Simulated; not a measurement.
# Ag4Er2In2, PBE +U: a self-consistent calculation at fixed positions

Program: an electronic-structure code (development build), plane waves with its own PAW datasets. The cell matches entry 1509792 of the Crystallography Open Database, at 0.988 times its volume per atom.

## Input

Lengths are in Å, energies in eV and positions fractional. Keys for the starting density, mixing and convergence are left out.

```yaml
crystal:
  lattice:
    - [3.42744413, 3.42744413, 6.85488826]
    - [6.85488826, 3.42744413, 3.42744413]
    - [3.42744413, 6.85488826, 3.42744413]
  atoms:
    - { symbol: Ag, position: [0.125, 0.125, 0.125], spin: 0.0 }
    - { symbol: Ag, position: [0.625, 0.625, 0.625], spin: 0.0 }
    - { symbol: Ag, position: [0.375, 0.375, 0.375], spin: 0.0 }
    - { symbol: Ag, position: [0.875, 0.875, 0.875], spin: 0.0 }
    - { symbol: Er, position: [0.0, 0.0, 0.0], spin: 3.0 }
    - { symbol: Er, position: [0.5, 0.5, 0.5], spin: 3.0 }
    - { symbol: In, position: [0.25, 0.25, 0.25], spin: 0.0 }
    - { symbol: In, position: [0.75, 0.75, 0.75], spin: 0.0 }
kpoints:
  mp_grid: { grid: [4, 4, 4], shift: [0.0, 0.0, 0.0] }
magnetization:
  spin_polarized: true
scf:
  occupations: { method: fermi_dirac, width: 0.0185 }
hamiltonian:
  pseudopotentials: { kind: paw }
  xc: pbe
  hubbard:
    projectors: all-electron-ortho-atomic
    sites: [{ species: Er, l: f, u_eff: 2.48 }]
basis:
  ecutwfc: 420
```

## Result

- Free energy: -65733.9111 eV per cell, -8216.7389 eV per atom (its zero depends on the PAW datasets)
- Energy extrapolated to zero smearing: -65733.9046 eV per cell
- Valence electrons: 146
- k-points at the start of the run: 36 (the crystal's symmetry wasn't imposed)
- Spin: collinear
- Total spin moment of the cell: about 5.2 μB

Electrons near each atom are the smooth valence density's integral over a sphere (radii in Å: Ag 1.40, Er 1.40, In 1.40). The spheres may overlap, only waves up to 11 Å⁻¹ are summed, and the values aren't ionic charges. The spin moments are the program's own, from other spheres that don't overlap.

| Atom | Electrons | Spin moment, μB |
|---|---|---|
| Ag 1 | 18.17 | -0.01 |
| Ag 2 | 18.17 | -0.01 |
| Ag 3 | 18.17 | -0.01 |
| Ag 4 | 18.17 | -0.01 |
| Er 5 | 19.97 | 2.65 |
| Er 6 | 19.97 | 2.65 |
| In 7 | 11.54 | -0.01 |
| In 8 | 11.54 | -0.01 |

Long-wave Fourier components of the smooth valence density, as its integral over the cell times exp(-iG·r), in electrons:

| h k l | d, Å | Re | Im |
|---|---|---|---|
| 1 0 1 | 3.958 | 15.0 | 0.00 |
| 0 1 1 | 3.958 | 15.0 | 0.00 |
| 1 1 0 | 3.958 | 15.0 | 0.00 |
| 2 2 2 | 3.958 | 15.1 | 0.00 |
| 1 1 2 | 3.427 | -7.00 | 0.00 |
| 2 1 1 | 3.427 | -7.00 | 0.00 |
| 1 2 1 | 3.427 | -7.00 | 0.00 |
| 0 1 -1 | 2.424 | 78.5 | 0.00 |
| 1 0 -1 | 2.424 | 78.5 | 0.00 |
| 1 -1 0 | 2.424 | 78.5 | 0.00 |
| 3 2 3 | 2.424 | 78.5 | 0.00 |
| 3 3 2 | 2.424 | 78.5 | 0.00 |
| 2 3 3 | 2.424 | 78.5 | 0.00 |
| 0 0 2 | 2.067 | 11.3 | 0.00 |

This state isn't known to be the ground state. An open f shell has many self-consistent states, and a run often ends in a higher one.
